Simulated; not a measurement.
# CuEr, r2SCAN: a self-consistent calculation at fixed positions

Program: an electronic-structure code (development build), plane waves with its own PAW datasets. The cell matches entry 1524171 of the Crystallography Open Database, at 1.022 times its volume per atom.

## Input

Lengths are in Å, energies in eV and positions fractional. Keys for the starting density, mixing and convergence are left out.

```yaml
crystal:
  lattice:
    - [3.45380282, 0.0, 0.0]
    - [0.0, 3.45380282, 0.0]
    - [0.0, 0.0, 3.45380282]
  atoms:
    - { symbol: Cu, position: [0.0, 0.0, 0.0] }
    - { symbol: Er, position: [0.5, 0.5, 0.5] }
kpoints:
  mp_grid: { grid: [5, 5, 5], shift: [0.0, 0.0, 0.0] }
magnetization:
  spin_polarized: false
scf:
  occupations: { method: fermi_dirac }
  lower_state_search: standard
hamiltonian:
  pseudopotentials: { kind: paw }
  xc: r2scan
basis:
  ecutwfc: 500
```

## Result

- Free energy: -18728.3589 eV per cell, -9364.1794 eV per atom (its zero depends on the PAW datasets)
- Energy extrapolated to zero smearing: -18728.1807 eV per cell
- Valence electrons: 41
- k-points at the start of the run: 63 (the crystal's symmetry wasn't imposed)
- Spin: not polarised

Electrons near each atom are the smooth valence density's integral over a sphere (radii in Å: Cu 1.40, Er 1.40). The spheres may overlap, only waves up to 11 Å⁻¹ are summed, and the values aren't ionic charges.

| Atom | Electrons |
|---|---|
| Cu 1 | 18.47 |
| Er 2 | 19.97 |

Long-wave Fourier components of the smooth valence density, as its integral over the cell times exp(-iG·r), in electrons:

| h k l | d, Å | Re | Im |
|---|---|---|---|
| 0 0 1 | 3.454 | -0.27 | 0.00 |
| 0 1 0 | 3.454 | -0.27 | 0.00 |
| 1 0 0 | 3.454 | -0.27 | 0.00 |
| 0 1 1 | 2.442 | 25.5 | 0.00 |
| 0 1 -1 | 2.442 | 25.5 | 0.00 |
| 1 0 1 | 2.442 | 25.5 | 0.00 |
| 1 0 -1 | 2.442 | 25.5 | 0.00 |
| 1 1 0 | 2.442 | 25.5 | 0.00 |
| 1 -1 0 | 2.442 | 25.5 | 0.00 |
| 1 1 1 | 1.994 | 0.98 | 0.00 |
| 1 1 -1 | 1.994 | 0.98 | 0.00 |
| 1 -1 1 | 1.994 | 0.98 | 0.00 |
| 1 -1 -1 | 1.994 | 0.98 | 0.00 |
| 0 0 2 | 1.727 | 18.5 | 0.00 |

This state isn't known to be the ground state.
